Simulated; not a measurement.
# IrSn, PBE: a self-consistent calculation at fixed positions

Program: an electronic-structure code (development build), plane waves with its own PAW datasets. The cell is a known structure type with other elements put in, then strained and with its atoms displaced. It was generated, and needn't be a real material.

## Input

Lengths are in Å, energies in eV and positions fractional. Keys for the starting density, mixing and convergence are left out.

```yaml
crystal:
  lattice:
    - [3.248738, -0.007454, -0.00689]
    - [-0.007454, 3.311887, -0.043491]
    - [-0.00689, -0.043491, 3.333074]
  atoms:
    - { symbol: Ir, position: [0.453525, 0.42277, 0.494076] }
    - { symbol: Sn, position: [0.940825, 0.043908, 0.106123] }
kpoints:
  mp_grid: { grid: [6, 5, 5], shift: [0.5, 0.0, 0.5] }
magnetization:
  spin_polarized: false
scf:
  occupations: { method: fermi_dirac }
  lower_state_search: "off"
hamiltonian:
  pseudopotentials: { kind: paw }
  xc: pbe
basis:
  ecutwfc: 420
```

## Result

- Free energy: -17958.3410 eV per cell, -8979.1705 eV per atom (its zero depends on the PAW datasets)
- Energy extrapolated to zero smearing: -17958.3130 eV per cell
- Valence electrons: 31
- k-points at the start of the run: 75
- Spin: not polarised

Electrons near each atom are the smooth valence density's integral over a sphere (radii in Å: Ir 1.40, Sn 1.40). The spheres may overlap, only waves up to 11 Å⁻¹ are summed, and the values aren't ionic charges.

| Atom | Electrons |
|---|---|
| Ir 1 | 16.15 |
| Sn 2 | 12.63 |

Long-wave Fourier components of the smooth valence density, as its integral over the cell times exp(-iG·r), in electrons:

| h k l | d, Å | Re | Im |
|---|---|---|---|
| 0 0 1 | 3.332 | -4.04 | -5.96 |
| 0 1 0 | 3.311 | -1.17 | -7.58 |
| 1 0 0 | 3.249 | -2.24 | 0.06 |
| 0 1 -1 | 2.380 | 12.8 | 5.75 |
| 1 0 -1 | 2.331 | 10.3 | 7.24 |
| 1 -1 0 | 2.324 | 12.2 | 2.35 |
| 1 0 1 | 2.321 | 12.9 | 0.56 |
| 0 1 1 | 2.318 | 9.92 | -1.37 |
| 1 1 0 | 2.313 | 11.4 | 5.70 |
| 1 -1 1 | 1.920 | -0.26 | 0.72 |
| 1 1 -1 | 1.920 | -0.31 | -0.13 |
| 1 -1 -1 | 1.893 | -3.71 | 5.87 |
| 1 1 1 | 1.882 | 0.60 | -6.26 |
| 0 0 2 | 1.666 | 4.76 | -3.56 |

This state isn't known to be the ground state.
